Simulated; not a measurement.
# S4Yb2Na2, PBE: a self-consistent calculation at fixed positions

Program: an electronic-structure code (development build), plane waves with its own PAW datasets. The cell is strained, with displaced atoms. It was generated, and needn't be a real material.

## Input

Lengths are in Å, energies in eV and positions fractional. Keys for the starting density, mixing and convergence are left out.

```yaml
crystal:
  lattice:
    - [6.016754, 3.40062, -0.11367]
    - [-1.955329, 3.313575, 0.013718]
    - [-2.089058, 1.054325, 7.002631]
  atoms:
    - { symbol: S, position: [0.128375, 0.578701, 0.79217], spin: 0.6 }
    - { symbol: S, position: [0.618158, 0.132105, 0.77491], spin: 0.6 }
    - { symbol: S, position: [0.357474, 0.885597, 0.206995], spin: 0.6 }
    - { symbol: S, position: [0.876033, 0.37523, 0.225913], spin: 0.6 }
    - { symbol: Yb, position: [0.012664, 0.987135, 0.017564], spin: 0.66 }
    - { symbol: Yb, position: [0.503296, 0.559475, 0.996357], spin: 0.66 }
    - { symbol: Na, position: [0.26289, 0.230328, 0.512787], spin: 0.6 }
    - { symbol: Na, position: [0.755863, 0.739161, 0.496536], spin: 0.6 }
kpoints:
  mp_grid: { grid: [3, 5, 3], shift: [0.5, 0.5, 0.5] }
magnetization:
  spin_polarized: true
scf:
  occupations: { method: cold, width: 0.0181 }
  lower_state_search: "off"
hamiltonian:
  pseudopotentials: { kind: paw }
  xc: pbe
basis:
  ecutwfc: 420
```

## Result

- Free energy: -34183.2067 eV per cell, -4272.9008 eV per atom (its zero depends on the PAW datasets)
- Valence electrons: 90
- Spin: collinear
- Total spin moment of the cell: about 1.4 μB

Electrons near each atom are the smooth valence density's integral over a sphere (radii in Å: S 1.32, Yb 1.40, Na 1.40). The spheres may overlap, only waves up to 11 Å⁻¹ are summed, and the values aren't ionic charges. The spin moments are the program's own, from other spheres that don't overlap.

| Atom | Electrons | Spin moment, μB |
|---|---|---|
| S 1 | 5.35 | 0.10 |
| S 2 | 5.35 | 0.06 |
| S 3 | 5.42 | 0.07 |
| S 4 | 5.36 | 0.07 |
| Yb 5 | 22.06 | 0.54 |
| Yb 6 | 22.03 | 0.50 |
| Na 7 | 8.22 | 0.00 |
| Na 8 | 8.21 | 0.00 |

Long-wave Fourier components of the smooth valence density, as its integral over the cell times exp(-iG·r), in electrons:

| h k l | d, Å | Re | Im |
|---|---|---|---|
| 0 0 1 | 6.974 | 31.6 | -1.41 |
| 1 0 0 | 6.780 | -0.21 | -1.91 |
| 1 0 -1 | 5.414 | -0.27 | 1.44 |
| 1 0 1 | 4.449 | 0.64 | -5.38 |
| 0 1 1 | 3.715 | 2.09 | 5.32 |
| 0 1 0 | 3.702 | 1.01 | 7.05 |
| 0 0 2 | 3.487 | 36.7 | -3.91 |
| 2 0 0 | 3.390 | 20.4 | -1.91 |
| 1 0 -2 | 3.379 | 1.00 | 2.81 |
| 1 -1 -1 | 3.355 | 18.6 | 6.46 |
| 2 0 -1 | 3.312 | 35.9 | -3.98 |
| 1 1 0 | 3.298 | 18.6 | -7.25 |
| 1 -1 0 | 3.203 | 34.4 | 1.20 |
| 1 1 1 | 3.168 | 34.6 | -8.80 |

This state isn't known to be the ground state.
